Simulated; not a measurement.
# SnCl6Tl2, a composed functional: a self-consistent calculation at fixed positions

Program: an electronic-structure code (development build), plane waves with its own PAW datasets. The cell is a crystal's, with a point defect. It was generated, and needn't be a real material.

## Input

Lengths are in Å, energies in eV and positions fractional. Keys for the starting density, mixing and convergence are left out.

```yaml
crystal:
  lattice:
    - [-0.119242, 4.973487, 5.00257]
    - [4.774323, -0.069159, 4.952486]
    - [4.830155, 4.979236, -0.124991]
  atoms:
    - { symbol: Sn, position: [0.00909, 0.001268, 0.029168] }
    - { symbol: Cl, position: [0.284689, 0.241044, 0.231234] }
    - { symbol: Tl, position: [0.716893, 0.77456, 0.783577] }
    - { symbol: Cl, position: [0.713239, 0.22201, 0.249611] }
    - { symbol: Cl, position: [0.283603, 0.783304, 0.218744] }
    - { symbol: Cl, position: [0.254564, 0.75054, 0.775591] }
    - { symbol: Cl, position: [0.696321, 0.22882, 0.771364] }
    - { symbol: Tl, position: [0.263341, 0.23257, 0.77805] }
    - { symbol: Cl, position: [0.719294, 0.7478, 0.241053] }
kpoints:
  mp_grid: { grid: [3, 3, 3], shift: [0.5, 0.5, 0.0] }
magnetization:
  spin_polarized: false
scf:
  occupations: { method: cold, width: 0.1989 }
  lower_state_search: "off"
hamiltonian:
  pseudopotentials: { kind: paw }
  xc: { exchange: b88, correlation: lyp }
basis:
  ecutwfc: 420
```

## Result

- Free energy: -35495.0206 eV per cell, -3943.8912 eV per atom (its zero depends on the PAW datasets)
- Energy extrapolated to zero smearing: -35495.0305 eV per cell
- Valence electrons: 82
- k-points at the start of the run: 14
- Spin: not polarised

Electrons near each atom are the smooth valence density's integral over a sphere (radii in Å: Sn 1.40, Cl 1.28, Tl 1.40). The spheres may overlap, only waves up to 11 Å⁻¹ are summed, and the values aren't ionic charges.

| Atom | Electrons |
|---|---|
| Sn 1 | 12.48 |
| Cl 2 | 6.08 |
| Tl 3 | 11.13 |
| Cl 4 | 6.28 |
| Cl 5 | 6.24 |
| Cl 6 | 6.18 |
| Cl 7 | 6.13 |
| Tl 8 | 11.26 |
| Cl 9 | 6.13 |

Long-wave Fourier components of the smooth valence density, as its integral over the cell times exp(-iG·r), in electrons:

| h k l | d, Å | Re | Im |
|---|---|---|---|
| 0 0 1 | 5.808 | 19.3 | 6.74 |
| 1 0 0 | 5.802 | 1.47 | -1.15 |
| 0 1 0 | 5.721 | 17.6 | -0.20 |
| 1 1 1 | 5.617 | 6.85 | -11.4 |
| 1 1 0 | 5.037 | 0.61 | 0.37 |
| 1 0 1 | 5.010 | 9.76 | -4.14 |
| 0 1 1 | 4.859 | 11.3 | 0.18 |
| 0 1 -1 | 3.580 | 9.76 | 1.59 |
| 1 0 -1 | 3.561 | 7.52 | 0.34 |
| 2 1 1 | 3.526 | 9.44 | -2.93 |
| 1 -1 0 | 3.511 | 15.7 | -0.54 |
| 1 1 2 | 3.465 | 15.2 | -8.49 |
| 1 2 1 | 3.437 | 8.34 | -6.78 |
| 1 1 -1 | 3.066 | 7.61 | 7.29 |

This state isn't known to be the ground state.
